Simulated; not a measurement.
# IrRb2F6, a composed functional: a self-consistent calculation at fixed positions

Program: an electronic-structure code (development build), plane waves with its own PAW datasets. The cell is strained, with displaced atoms. It was generated, and needn't be a real material.

## Input

Lengths are in Å, energies in eV and positions fractional. Keys for the starting density, mixing and convergence are left out.

```yaml
crystal:
  lattice:
    - [2.955761, 5.086161, -0.021659]
    - [-3.015905, 5.120885, -0.087734]
    - [0.053042, -0.050701, 4.650046]
  atoms:
    - { symbol: Ir, position: [0.012197, 0.985545, 0.481967] }
    - { symbol: Rb, position: [0.66666, 0.660398, 0.207125] }
    - { symbol: Rb, position: [0.332403, 0.325407, 0.804867] }
    - { symbol: F, position: [0.176583, 0.146181, 0.282139] }
    - { symbol: F, position: [0.683164, 0.172189, 0.290929] }
    - { symbol: F, position: [0.152856, 0.688364, 0.269963] }
    - { symbol: F, position: [0.308171, 0.848199, 0.708196] }
    - { symbol: F, position: [0.851294, 0.837723, 0.732017] }
    - { symbol: F, position: [0.848542, 0.308526, 0.717251] }
kpoints:
  mp_grid: { grid: [4, 4, 4], shift: [0.0, 0.0, 0.0] }
magnetization:
  spin_polarized: false
scf:
  occupations: { method: gaussian, width: 0.0596 }
  lower_state_search: "off"
hamiltonian:
  pseudopotentials: { kind: paw }
  xc: { exchange: { rpbe: 0.23, rpw86: 0.77 }, correlation: lda }
basis:
  ecutwfc: 420
```

## Result

- Free energy: -23709.5022 eV per cell, -2634.3891 eV per atom (its zero depends on the PAW datasets)
- Energy extrapolated to zero smearing: -23709.4832 eV per cell
- Valence electrons: 77
- k-points at the start of the run: 36
- Spin: not polarised

Electrons near each atom are the smooth valence density's integral over a sphere (radii in Å: Ir 1.40, Rb 1.40, F 0.96). The spheres may overlap, only waves up to 11 Å⁻¹ are summed, and the values aren't ionic charges.

| Atom | Electrons |
|---|---|
| Ir 1 | 16.90 |
| Rb 2 | 7.47 |
| Rb 3 | 7.47 |
| F 4 | 6.76 |
| F 5 | 6.76 |
| F 6 | 6.83 |
| F 7 | 6.79 |
| F 8 | 6.73 |
| F 9 | 6.74 |

Long-wave Fourier components of the smooth valence density, as its integral over the cell times exp(-iG·r), in electrons:

| h k l | d, Å | Re | Im |
|---|---|---|---|
| 0 1 0 | 5.179 | 16.4 | 0.77 |
| 1 0 0 | 5.128 | 16.3 | -1.75 |
| 1 1 0 | 5.102 | 16.3 | -0.18 |
| 0 0 1 | 4.648 | -16.5 | -1.55 |
| 0 1 -1 | 3.512 | -14.2 | 0.05 |
| 1 1 -1 | 3.474 | -14.6 | 2.54 |
| 1 0 1 | 3.458 | -13.9 | 0.79 |
| 1 0 -1 | 3.430 | -12.2 | 0.63 |
| 0 1 1 | 3.409 | -14.3 | -0.99 |
| 1 1 1 | 3.400 | -13.9 | -0.52 |
| 1 -1 0 | 2.985 | 7.26 | -4.31 |
| 1 2 0 | 2.970 | 7.16 | 0.36 |
| 2 1 0 | 2.941 | 7.22 | 1.28 |
| 0 2 0 | 2.589 | -10.6 | 1.29 |

This state isn't known to be the ground state.
